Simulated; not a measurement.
# Hg4Tl, a composed functional: a self-consistent calculation at fixed positions

Program: an electronic-structure code (development build), plane waves with its own PAW datasets. The cell is a known structure type with other elements put in, then strained and with its atoms displaced. It was generated, and needn't be a real material.

## Input

Lengths are in Å, energies in eV and positions fractional. Keys for the starting density, mixing and convergence are left out.

```yaml
crystal:
  lattice:
    - [-3.176417, 3.168332, 3.178728]
    - [3.180729, -3.178476, 3.193183]
    - [3.182846, 3.184905, -3.188872]
  atoms:
    - { symbol: Hg, position: [0.497698, 0.504173, 0.487687] }
    - { symbol: Hg, position: [0.50722, 0.005204, 0.003176] }
    - { symbol: Hg, position: [0.989612, 0.004095, 0.503203] }
    - { symbol: Hg, position: [0.982151, 0.484434, 0.990593] }
    - { symbol: Tl, position: [0.046855, 0.011662, 0.036516] }
kpoints:
  mp_grid: { grid: [4, 4, 4], shift: [0.5, 0.0, 0.0] }
magnetization:
  spin_polarized: false
scf:
  occupations: { method: cold, width: 0.0239 }
  lower_state_search: "off"
hamiltonian:
  pseudopotentials: { kind: paw }
  xc: { exchange: r2scan, correlation: pbesol }
basis:
  ecutwfc: 500
```

## Result

- Free energy: -66838.9836 eV per cell, -13367.7967 eV per atom (its zero depends on the PAW datasets)
- Energy extrapolated to zero smearing: -66838.9834 eV per cell
- Valence electrons: 93
- k-points at the start of the run: 32
- Spin: not polarised

Electrons near each atom are the smooth valence density's integral over a sphere (radii in Å: Hg 1.40, Tl 1.40). The spheres may overlap, only waves up to 11 Å⁻¹ are summed, and the values aren't ionic charges.

| Atom | Electrons |
|---|---|
| Hg 1 | 18.66 |
| Hg 2 | 18.65 |
| Hg 3 | 18.64 |
| Hg 4 | 18.64 |
| Tl 5 | 11.65 |

Long-wave Fourier components of the smooth valence density, as its integral over the cell times exp(-iG·r), in electrons:

| h k l | d, Å | Re | Im |
|---|---|---|---|
| 0 1 -1 | 4.506 | 9.29 | -0.90 |
| 0 1 0 | 4.506 | 9.57 | -2.77 |
| 0 0 1 | 4.501 | 9.28 | -2.45 |
| 1 0 -1 | 4.500 | 9.52 | -1.73 |
| 1 0 0 | 4.492 | 9.01 | 0.56 |
| 1 -1 0 | 4.492 | 9.20 | -0.02 |
| 1 1 -1 | 3.186 | -44.9 | -1.85 |
| 1 -1 -1 | 3.182 | -45.0 | -0.42 |
| 1 -1 1 | 3.177 | -45.6 | -6.23 |
| 0 2 -1 | 2.603 | 5.78 | 3.22 |
| 1 1 -2 | 2.602 | 5.66 | -1.02 |
| 1 0 -2 | 2.600 | 5.78 | 3.63 |
| 0 1 -2 | 2.600 | 5.55 | 4.63 |
| 0 1 1 | 2.599 | 5.68 | -2.95 |

This state isn't known to be the ground state.
